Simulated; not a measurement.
# O8Rb6Pd2, a composed functional: a self-consistent calculation at fixed positions

Program: an electronic-structure code (development build), plane waves with its own PAW datasets. The cell is a known structure type with other elements put in, at an estimated volume. It was generated, and needn't be a real material.

## Input

Lengths are in Å, energies in eV and positions fractional. Keys for the starting density, mixing and convergence are left out.

```yaml
crystal:
  lattice:
    - [7.181811, 0.0, 0.0]
    - [0.0, 7.181811, 0.0]
    - [0.0, 0.0, 7.181811]
  atoms:
    - { symbol: O, position: [0.35, 0.35, 0.35] }
    - { symbol: O, position: [0.85, 0.15, 0.15] }
    - { symbol: O, position: [0.65, 0.65, 0.35] }
    - { symbol: O, position: [0.15, 0.85, 0.15] }
    - { symbol: O, position: [0.35, 0.65, 0.65] }
    - { symbol: O, position: [0.85, 0.85, 0.85] }
    - { symbol: O, position: [0.65, 0.35, 0.65] }
    - { symbol: O, position: [0.15, 0.15, 0.85] }
    - { symbol: Rb, position: [0.5, 0.25, 0.0] }
    - { symbol: Rb, position: [0.75, 0.0, 0.5] }
    - { symbol: Rb, position: [0.5, 0.75, 0.0] }
    - { symbol: Rb, position: [0.25, 0.0, 0.5] }
    - { symbol: Rb, position: [0.0, 0.5, 0.25] }
    - { symbol: Rb, position: [0.0, 0.5, 0.75] }
    - { symbol: Pd, position: [0.0, 0.0, 0.0] }
    - { symbol: Pd, position: [0.5, 0.5, 0.5] }
kpoints:
  mp_grid: { grid: [3, 3, 3], shift: [0.5, 0.5, 0.5] }
magnetization:
  spin_polarized: false
scf:
  occupations: { method: gaussian, width: 0.0109 }
  lower_state_search: "off"
hamiltonian:
  pseudopotentials: { kind: paw }
  xc: { exchange: { rpw86: 0.39, pbe: 0.61 }, correlation: pbe }
basis:
  ecutwfc: 420
```

## Result

- Free energy: -38219.9972 eV per cell, -2388.7498 eV per atom (its zero depends on the PAW datasets)
- Energy extrapolated to zero smearing: -38219.9947 eV per cell
- Valence electrons: 138
- k-points at the start of the run: 4
- Spin: not polarised

Electrons near each atom are the smooth valence density's integral over a sphere (radii in Å: O 0.95, Rb 1.40, Pd 1.40). The spheres may overlap, only waves up to 11 Å⁻¹ are summed, and the values aren't ionic charges.

| Atom | Electrons |
|---|---|
| O 1 | 5.56 |
| O 2 | 5.56 |
| O 3 | 5.56 |
| O 4 | 5.56 |
| O 5 | 5.56 |
| O 6 | 5.56 |
| O 7 | 5.56 |
| O 8 | 5.56 |
| Rb 9 | 7.47 |
| Rb 10 | 7.47 |
| Rb 11 | 7.47 |
| Rb 12 | 7.47 |
| Rb 13 | 7.47 |
| Rb 14 | 7.47 |
| Pd 15 | 18.12 |
| Pd 16 | 18.12 |

Long-wave Fourier components of the smooth valence density, as its integral over the cell times exp(-iG·r), in electrons:

| h k l | d, Å | Re | Im |
|---|---|---|---|
| 0 1 1 | 5.078 | 32.3 | 0.00 |
| 0 1 -1 | 5.078 | 32.3 | 0.00 |
| 1 0 1 | 5.078 | 32.3 | 0.00 |
| 1 0 -1 | 5.078 | 32.3 | 0.00 |
| 1 1 0 | 5.078 | 32.3 | 0.00 |
| 1 -1 0 | 5.078 | 32.3 | 0.00 |
| 0 0 2 | 3.591 | 23.1 | 0.00 |
| 0 2 0 | 3.591 | 23.1 | 0.00 |
| 2 0 0 | 3.591 | 23.1 | 0.00 |
| 0 1 2 | 3.212 | 18.3 | 0.00 |
| 0 1 -2 | 3.212 | 18.3 | 0.00 |
| 0 2 1 | 3.212 | -18.3 | 0.00 |
| 0 2 -1 | 3.212 | -18.3 | 0.00 |
| 1 0 2 | 3.212 | -18.3 | 0.00 |

This state isn't known to be the ground state.
